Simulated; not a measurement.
# YbP2Ni2, PBE: a self-consistent calculation at fixed positions

Program: an electronic-structure code (development build), plane waves with its own PAW datasets. The cell is a slab in vacuum. It was generated, and needn't be a real material.

## Input

Lengths are in Å, energies in eV and positions fractional. Keys for the starting density, mixing and convergence are left out.

```yaml
crystal:
  lattice:
    - [5.626495, 0.0, 0.0]
    - [1.451624, 3.580782, 0.0]
    - [0.0, 0.0, 13.252488]
  atoms:
    - { symbol: Yb, position: [0.126022, 0.93257, 0.129644] }
    - { symbol: P, position: [0.799378, 0.634716, 0.036389] }
    - { symbol: P, position: [0.505187, 0.274358, 0.244766] }
    - { symbol: Ni, position: [0.720134, 0.604332, 0.188275] }
    - { symbol: Ni, position: [0.609483, 0.19852, 0.067058] }
kpoints:
  mp_grid: { grid: [4, 5, 1], shift: [0.0, 0.0, 0.0] }
magnetization:
  spin_polarized: false
scf:
  occupations: { method: fermi_dirac }
  lower_state_search: "off"
hamiltonian:
  pseudopotentials: { kind: paw }
  xc: pbe
basis:
  ecutwfc: 420
```

## Result

- Free energy: -26986.7406 eV per cell, -5397.3481 eV per atom (its zero depends on the PAW datasets)
- Energy extrapolated to zero smearing: -26986.6371 eV per cell
- Valence electrons: 70
- k-points at the start of the run: 11
- Spin: not polarised

Electrons near each atom are the smooth valence density's integral over a sphere (radii in Å: Yb 1.40, P 1.39, Ni 1.38). The spheres may overlap, only waves up to 11 Å⁻¹ are summed, and the values aren't ionic charges.

| Atom | Electrons |
|---|---|
| Yb 1 | 22.00 |
| P 2 | 5.00 |
| P 3 | 4.41 |
| Ni 4 | 18.00 |
| Ni 5 | 17.91 |

Long-wave Fourier components of the smooth valence density, as its integral over the cell times exp(-iG·r), in electrons:

| h k l | d, Å | Re | Im |
|---|---|---|---|
| 0 0 1 | 13.252 | 43.6 | -46.4 |
| 0 0 2 | 6.626 | -2.50 | -48.1 |
| 1 0 0 | 5.214 | -3.61 | 15.3 |
| 1 0 1 | 4.852 | 7.38 | 9.28 |
| 1 0 -1 | 4.852 | -10.9 | 7.92 |
| 0 0 3 | 4.418 | -22.7 | -20.3 |
| 1 0 2 | 4.098 | 2.64 | -3.78 |
| 1 0 -2 | 4.098 | -8.38 | 1.74 |
| 1 1 0 | 3.663 | 13.6 | -4.44 |
| 0 1 0 | 3.581 | 7.39 | 1.81 |
| 1 1 1 | 3.531 | 2.51 | -5.80 |
| 1 1 -1 | 3.531 | 20.6 | 10.4 |
| 0 1 1 | 3.457 | 15.3 | -4.86 |
| 0 1 -1 | 3.457 | 3.46 | -0.37 |

This state isn't known to be the ground state.
